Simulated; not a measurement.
# RhCd2, a composed functional: a self-consistent calculation at fixed positions

Program: an electronic-structure code (development build), plane waves with its own PAW datasets. The cell is a known structure type with other elements put in, at an estimated volume. It was generated, and needn't be a real material.

## Input

Lengths are in Å, energies in eV and positions fractional. Keys for the starting density, mixing and convergence are left out.

```yaml
crystal:
  lattice:
    - [0.0, 3.13513031, 3.13513031]
    - [3.13513031, 0.0, 3.13513031]
    - [3.13513031, 3.13513031, 0.0]
  atoms:
    - { symbol: Rh, position: [0.0, 0.0, 0.0] }
    - { symbol: Cd, position: [0.25, 0.25, 0.25] }
    - { symbol: Cd, position: [0.75, 0.75, 0.75] }
kpoints:
  mp_grid: { grid: [5, 5, 5], shift: [0.0, 0.0, 0.0] }
magnetization:
  spin_polarized: false
scf:
  occupations: { method: gaussian, width: 0.2219 }
  lower_state_search: "off"
hamiltonian:
  pseudopotentials: { kind: paw }
  xc: { exchange: r2scan, correlation: pbesol }
basis:
  ecutwfc: 500
```

## Result

- Free energy: -22977.1986 eV per cell, -7659.0662 eV per atom (its zero depends on the PAW datasets)
- Energy extrapolated to zero smearing: -22977.1798 eV per cell
- Valence electrons: 57
- k-points at the start of the run: 10
- Spin: not polarised

Electrons near each atom are the smooth valence density's integral over a sphere (radii in Å: Rh 1.40, Cd 1.40). The spheres may overlap, only waves up to 11 Å⁻¹ are summed, and the values aren't ionic charges.

| Atom | Electrons |
|---|---|
| Rh 1 | 16.36 |
| Cd 2 | 18.84 |
| Cd 3 | 18.84 |

Long-wave Fourier components of the smooth valence density, as its integral over the cell times exp(-iG·r), in electrons:

| h k l | d, Å | Re | Im |
|---|---|---|---|
| 0 1 0 | 3.620 | 12.3 | 0.00 |
| 1 0 0 | 3.620 | 12.3 | 0.00 |
| 0 0 1 | 3.620 | 12.3 | 0.00 |
| 1 1 1 | 3.620 | 12.3 | 0.00 |
| 1 1 0 | 3.135 | -16.5 | 0.00 |
| 0 1 1 | 3.135 | -16.5 | 0.00 |
| 1 0 1 | 3.135 | -16.5 | 0.00 |
| 1 -1 0 | 2.217 | 28.6 | 0.00 |
| 0 1 -1 | 2.217 | 28.6 | 0.00 |
| 1 0 -1 | 2.217 | 28.6 | 0.00 |
| 1 1 2 | 2.217 | 28.6 | 0.00 |
| 1 2 1 | 2.217 | 28.6 | 0.00 |
| 2 1 1 | 2.217 | 28.6 | 0.00 |
| 0 2 1 | 1.891 | 6.10 | 0.00 |

This state isn't known to be the ground state.
